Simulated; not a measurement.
# F6CuSn, PBE: a self-consistent calculation at fixed positions

Program: an electronic-structure code (development build), plane waves with its own PAW datasets. The cell is a known structure type with other elements put in, at an estimated volume. It was generated, and needn't be a real material.

## Input

Lengths are in Å, energies in eV and positions fractional. Keys for the starting density, mixing and convergence are left out.

```yaml
crystal:
  lattice:
    - [5.150105, 0.0, 0.0]
    - [-2.502858, 4.556438, 0.0]
    - [0.068097, -2.717314, 4.865939]
  atoms:
    - { symbol: F, position: [0.2508, 0.8537, 0.7367] }
    - { symbol: F, position: [0.7492, 0.1463, 0.2633] }
    - { symbol: F, position: [0.5758, 0.4399, 0.7232] }
    - { symbol: F, position: [0.4242, 0.5601, 0.2768] }
    - { symbol: F, position: [0.8644, 0.1243, 0.7376] }
    - { symbol: F, position: [0.1356, 0.8757, 0.2624] }
    - { symbol: Cu, position: [0.0, 0.0, 0.0] }
    - { symbol: Sn, position: [0.5, 0.0, 0.5] }
kpoints:
  mp_grid: { grid: [4, 5, 4], shift: [0.5, 0.0, 0.0] }
magnetization:
  spin_polarized: false
scf:
  occupations: { method: fermi_dirac, width: 0.143 }
  lower_state_search: "off"
hamiltonian:
  pseudopotentials: { kind: paw }
  xc: pbe
basis:
  ecutwfc: 420
```

## Result

- Free energy: -17498.9569 eV per cell, -2187.3696 eV per atom (its zero depends on the PAW datasets)
- Energy extrapolated to zero smearing: -17498.8049 eV per cell
- Valence electrons: 75
- k-points at the start of the run: 40
- Spin: not polarised

Electrons near each atom are the smooth valence density's integral over a sphere (radii in Å: F 0.96, Cu 1.40, Sn 1.40). The spheres may overlap, only waves up to 11 Å⁻¹ are summed, and the values aren't ionic charges.

| Atom | Electrons |
|---|---|
| F 1 | 6.73 |
| F 2 | 6.73 |
| F 3 | 6.73 |
| F 4 | 6.73 |
| F 5 | 6.72 |
| F 6 | 6.72 |
| Cu 7 | 18.03 |
| Sn 8 | 13.18 |

Long-wave Fourier components of the smooth valence density, as its integral over the cell times exp(-iG·r), in electrons:

| h k l | d, Å | Re | Im |
|---|---|---|---|
| 0 0 1 | 4.866 | 1.74 | 0.00 |
| 1 0 0 | 4.372 | 3.10 | 0.00 |
| 1 -1 0 | 4.274 | 3.60 | 0.00 |
| 0 1 -1 | 4.262 | 3.31 | 0.00 |
| 0 1 0 | 3.978 | 30.1 | 0.00 |
| 1 -1 1 | 3.780 | 28.6 | 0.00 |
| 1 0 -1 | 3.748 | 28.5 | 0.00 |
| 1 0 1 | 2.912 | 20.8 | 0.00 |
| 1 -1 -1 | 2.840 | 17.5 | 0.00 |
| 0 1 -2 | 2.759 | 17.9 | 0.00 |
| 1 1 -1 | 2.628 | 11.2 | 0.00 |
| 1 -2 1 | 2.596 | 3.86 | 0.00 |
| 2 -1 0 | 2.574 | 4.26 | 0.00 |
| 0 1 1 | 2.534 | 9.55 | 0.00 |

This state isn't known to be the ground state.
